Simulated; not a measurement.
# Ru3LuNi2, HSE06: a self-consistent calculation at fixed positions

Program: an electronic-structure code (development build), plane waves with its own PAW datasets. The cell is a known structure type with other elements put in, at an estimated volume. It was generated, and needn't be a real material.

## Input

Lengths are in Å, energies in eV and positions fractional. Keys for the starting density, mixing and convergence are left out.

```yaml
crystal:
  lattice:
    - [2.806437, 4.860889, 0.0]
    - [-2.806437, 4.860889, 0.0]
    - [0.0, 0.0, 3.112415]
  atoms:
    - { symbol: Ru, position: [0.5, 0.5, 0.5] }
    - { symbol: Ru, position: [0.5, 0.0, 0.5] }
    - { symbol: Ru, position: [0.0, 0.5, 0.5] }
    - { symbol: Lu, position: [0.0, 0.0, 0.0] }
    - { symbol: Ni, position: [0.3333, 0.3334, 0.0] }
    - { symbol: Ni, position: [0.6666, 0.6667, 0.0] }
kpoints:
  mp_grid: { grid: [2, 2, 4], shift: [0, 0, 0] }
magnetization:
  spin_polarized: false
scf:
  occupations: { method: fermi_dirac }
hamiltonian:
  pseudopotentials: { kind: paw }
  xc: hse06
basis:
  ecutwfc: 420
```

## Result

The hybrid ran on the mesh above. Its free energy and density were then corrected to a 4×4×6 mesh, by adding the change that a PBE run showed between the two meshes.

- Free energy: -44044.5919 eV per cell, -7340.7653 eV per atom (its zero depends on the PAW datasets)
- Valence electrons: 109
- k-points at the start of the run: 9
- Spin: not polarised

Electrons near each atom are the smooth valence density's integral over a sphere (radii in Å: Ru 1.40, Lu 1.40, Ni 1.38). The spheres may overlap, only waves up to 11 Å⁻¹ are summed, and the values aren't ionic charges.

| Atom | Electrons |
|---|---|
| Ru 1 | 15.63 |
| Ru 2 | 15.63 |
| Ru 3 | 15.63 |
| Lu 4 | 22.77 |
| Ni 5 | 19.05 |
| Ni 6 | 19.05 |

Long-wave Fourier components of the smooth valence density, as its integral over the cell times exp(-iG·r), in electrons:

| h k l | d, Å | Re | Im |
|---|---|---|---|
| 0 1 0 | 4.861 | -7.98 | 0.01 |
| 1 0 0 | 4.861 | -7.98 | -0.01 |
| 1 1 0 | 4.861 | -7.97 | 0.00 |
| 0 0 1 | 3.112 | 15.3 | 0.00 |
| 1 -1 0 | 2.806 | 33.7 | 0.02 |
| 1 2 0 | 2.806 | 33.7 | -0.01 |
| 2 1 0 | 2.806 | 33.7 | 0.01 |
| 0 1 1 | 2.621 | 11.4 | 0.00 |
| 0 1 -1 | 2.621 | 11.4 | 0.00 |
| 1 0 1 | 2.621 | 11.4 | 0.00 |
| 1 0 -1 | 2.621 | 11.4 | 0.00 |
| 1 1 1 | 2.621 | 11.5 | 0.00 |
| 1 1 -1 | 2.621 | 11.5 | 0.00 |
| 0 2 0 | 2.430 | 25.7 | 0.01 |

This state isn't known to be the ground state.
